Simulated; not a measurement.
# O3PbTi, PBE +U: a self-consistent calculation at fixed positions

Program: an electronic-structure code (development build), plane waves with its own PAW datasets. The cell is strained, with displaced atoms. It was generated, and needn't be a real material.

## Input

Lengths are in Å, energies in eV and positions fractional. Keys for the starting density, mixing and convergence are left out.

```yaml
crystal:
  lattice:
    - [3.9832008, 0.01596902, 0.01658512]
    - [0.01596902, 3.96372733, 0.05813554]
    - [0.01756606, 0.06157403, 4.08903402]
  atoms:
    - { symbol: O, position: [0.49356164, 0.00870558, 0.56522644] }
    - { symbol: O, position: [0.00841924, 0.49752095, 0.59138341] }
    - { symbol: O, position: [0.5227679, 0.52656106, 0.11605363] }
    - { symbol: Pb, position: [0.95780456, 0.01496734, 0.01262022] }
    - { symbol: Ti, position: [0.50894437, 0.47202352, 0.54469308] }
kpoints:
  mp_grid: { grid: [5, 5, 5], shift: [0.5, 0.0, 0.0] }
magnetization:
  spin_polarized: true
  magnetic_field: -91.65
scf:
  occupations: { method: cold, width: 0.0391 }
hamiltonian:
  pseudopotentials: { kind: paw }
  xc: pbe
  hubbard:
    projectors: all-electron-ortho-atomic
    sites: [{ species: Ti, l: d, u: 4.4, j: 0.83 }]
basis:
  ecutwfc: 420
```

## Result

- Free energy: -16109.0681 eV per cell, -3221.8136 eV per atom (its zero depends on the PAW datasets)
- Energy extrapolated to zero smearing: -16109.0681 eV per cell
- Valence electrons: 44
- k-points at the start of the run: 63
- Spin: collinear, with every site's spin moment under 0.01 μB

Electrons near each atom are the smooth valence density's integral over a sphere (radii in Å: O 0.95, Pb 1.40, Ti 1.40). The spheres may overlap, only waves up to 11 Å⁻¹ are summed, and the values aren't ionic charges.

| Atom | Electrons |
|---|---|
| O 1 | 5.72 |
| O 2 | 5.69 |
| O 3 | 5.73 |
| Pb 4 | 11.80 |
| Ti 5 | 12.04 |

Eigenvalues of the Hubbard occupation matrices (spin up; spin down):

- Ti 5 3d: 0.16 0.18 0.18 0.28 0.29; 0.16 0.18 0.18 0.28 0.29

Long-wave Fourier components of the smooth valence density, as the integral over the cell of the density times exp(-iG·r), in electrons:

| h k l | d, Å | Re | Im |
|---|---|---|---|
| 0 0 1 | 4.088 | -4.11 | 3.03 |
| 1 0 0 | 3.983 | -4.55 | 3.18 |
| 0 1 0 | 3.962 | -4.17 | -1.89 |
| 0 1 1 | 2.888 | 11.0 | 1.17 |
| 1 0 1 | 2.865 | 11.2 | 3.39 |
| 1 0 -1 | 2.841 | 9.79 | 1.17 |
| 1 1 0 | 2.820 | 9.05 | 0.91 |
| 0 1 -1 | 2.804 | 8.86 | 1.48 |
| 1 -1 0 | 2.798 | 8.73 | 0.83 |
| 1 1 1 | 2.351 | 8.13 | -5.48 |
| 1 -1 -1 | 2.325 | 8.34 | 8.16 |
| 1 -1 1 | 2.293 | 9.33 | -1.42 |
| 1 1 -1 | 2.293 | 9.75 | 3.87 |
| 0 0 2 | 2.044 | 12.3 | -11.6 |

This state isn't known to be the ground state.
